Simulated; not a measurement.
# Ru3Na3O6, PBE: a self-consistent calculation at fixed positions

Program: an electronic-structure code (development build), plane waves with its own PAW datasets. The cell is a slab in vacuum. It was generated, and needn't be a real material.

## Input

Lengths are in Å, energies in eV and positions fractional. Keys for the starting density, mixing and convergence are left out.

```yaml
crystal:
  lattice:
    - [5.787228, 0.0, 0.0]
    - [-0.77768, 2.917465, 0.0]
    - [0.0, 0.0, 26.0713876]
  atoms:
    - { symbol: Ru, position: [0.469659, 0.672239, 0.39035266] }
    - { symbol: Ru, position: [0.381518, 0.172224, 0.48778488] }
    - { symbol: Ru, position: [0.305284, 0.635933, 0.58796407] }
    - { symbol: Na, position: [0.928492, 0.424924, 0.44157509] }
    - { symbol: Na, position: [0.86193, 0.882882, 0.5369694] }
    - { symbol: Na, position: [0.765626, 0.355595, 0.63825154] }
    - { symbol: O, position: [0.696775, 0.262479, 0.36174846] }
    - { symbol: O, position: [0.621301, 0.764243, 0.46573165] }
    - { symbol: O, position: [0.523826, 0.235232, 0.56196465] }
    - { symbol: O, position: [0.24151, 0.069127, 0.41588838] }
    - { symbol: O, position: [0.1772, 0.581723, 0.5149986] }
    - { symbol: O, position: [0.094804, 0.997056, 0.61791533] }
kpoints:
  mp_grid: { grid: [3, 6, 1], shift: [0.5, 0.0, 0.0] }
magnetization:
  spin_polarized: false
scf:
  occupations: { method: fermi_dirac }
hamiltonian:
  pseudopotentials: { kind: paw }
  xc: pbe
basis:
  ecutwfc: 420
efield:
  axis: 3
  dipole_correction: true
```

## Result

- Free energy: -25494.1888 eV per cell, -2124.5157 eV per atom (its zero depends on the PAW datasets)
- Energy extrapolated to zero smearing: -25493.9762 eV per cell
- Valence electrons: 111
- k-points at the start of the run: 10
- Spin: not polarised

Electrons near each atom are the smooth valence density's integral over a sphere (radii in Å: Ru 1.40, Na 1.40, O 0.95). The spheres may overlap, only waves up to 11 Å⁻¹ are summed, and the values aren't ionic charges.

| Atom | Electrons |
|---|---|
| Ru 1 | 15.07 |
| Ru 2 | 15.59 |
| Ru 3 | 15.39 |
| Na 4 | 8.45 |
| Na 5 | 8.45 |
| Na 6 | 8.30 |
| O 7 | 5.47 |
| O 8 | 5.66 |
| O 9 | 5.70 |
| O 10 | 5.67 |
| O 11 | 5.73 |
| O 12 | 5.61 |

Long-wave Fourier components of the smooth valence density, as the integral over the cell of the density times exp(-iG·r), in electrons:

| h k l | d, Å | Re | Im |
|---|---|---|---|
| 0 0 1 | 26.071 | -95.2 | 0.67 |
| 0 0 2 | 13.036 | 56.0 | -0.71 |
| 0 0 3 | 8.691 | -13.0 | 0.01 |
| 0 0 4 | 6.518 | -15.0 | 0.98 |
| 1 0 0 | 5.592 | -18.6 | -10.7 |
| 1 0 1 | 5.468 | 18.4 | 20.9 |
| 1 0 -1 | 5.468 | 13.1 | 2.46 |
| 0 0 5 | 5.214 | 20.5 | -1.62 |
| 1 0 2 | 5.139 | -13.3 | -25.5 |
| 1 0 -2 | 5.139 | -3.97 | -0.15 |
| 1 0 3 | 4.703 | 6.26 | 18.9 |
| 1 0 -3 | 4.703 | -4.83 | 2.16 |
| 0 0 6 | 4.345 | -9.29 | 1.55 |
| 1 0 4 | 4.244 | -0.22 | -2.61 |

This state isn't known to be the ground state.
